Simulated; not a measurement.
# SrGe2Cd2, PBE: a self-consistent calculation at fixed positions

Program: an electronic-structure code (development build), plane waves with its own PAW datasets. The cell matches entry 7222881 of the Crystallography Open Database, at 1.005 times its volume per atom.

## Input

Lengths are in Å, energies in eV and positions fractional. Keys for the starting density, mixing and convergence are left out.

```yaml
crystal:
  lattice:
    - [0.0, 4.568254, 0.0]
    - [4.568254, 0.0, 0.0]
    - [2.284127, 2.284127, -5.825526]
  atoms:
    - { symbol: Sr, position: [0.0, 0.0, 0.0] }
    - { symbol: Ge, position: [0.391, 0.391, 0.218] }
    - { symbol: Ge, position: [0.609, 0.609, 0.782] }
    - { symbol: Cd, position: [0.75, 0.25, 0.5] }
    - { symbol: Cd, position: [0.25, 0.75, 0.5] }
kpoints:
  mp_grid: { grid: [4, 4, 3], shift: [0.5, 0.5, 0.0] }
magnetization:
  spin_polarized: false
scf:
  occupations: { method: fermi_dirac }
  lower_state_search: "off"
hamiltonian:
  pseudopotentials: { kind: paw }
  xc: pbe
basis:
  ecutwfc: 420
```

## Result

- Free energy: -28644.7286 eV per cell, -5728.9457 eV per atom (its zero depends on the PAW datasets)
- Energy extrapolated to zero smearing: -28644.6971 eV per cell
- Valence electrons: 78
- k-points at the start of the run: 16
- Spin: not polarised

Electrons near each atom are the smooth valence density's integral over a sphere (radii in Å: Sr 1.40, Ge 1.40, Cd 1.40). The spheres may overlap, only waves up to 11 Å⁻¹ are summed, and the values aren't ionic charges.

| Atom | Electrons |
|---|---|
| Sr 1 | 7.97 |
| Ge 2 | 12.89 |
| Ge 3 | 12.89 |
| Cd 4 | 18.77 |
| Cd 5 | 18.77 |

Long-wave Fourier components of the smooth valence density, as its integral over the cell times exp(-iG·r), in electrons:

| h k l | d, Å | Re | Im |
|---|---|---|---|
| 0 0 1 | 5.825 | -22.8 | 0.00 |
| 0 1 0 | 4.253 | -11.3 | 0.00 |
| 0 1 1 | 4.253 | -11.3 | 0.00 |
| 1 0 0 | 4.253 | -11.3 | 0.00 |
| 1 0 1 | 4.253 | -11.3 | 0.00 |
| 1 1 1 | 3.230 | -3.17 | 0.00 |
| 1 -1 0 | 3.230 | -3.13 | 0.00 |
| 0 1 2 | 2.959 | 13.5 | 0.00 |
| 0 1 -1 | 2.959 | 13.5 | 0.00 |
| 1 0 2 | 2.959 | 13.5 | 0.00 |
| 1 0 -1 | 2.959 | 13.5 | 0.00 |
| 0 0 2 | 2.913 | 13.1 | 0.00 |
| 1 1 0 | 2.825 | 33.8 | 0.00 |
| 1 1 2 | 2.825 | 33.8 | 0.00 |

This state isn't known to be the ground state.
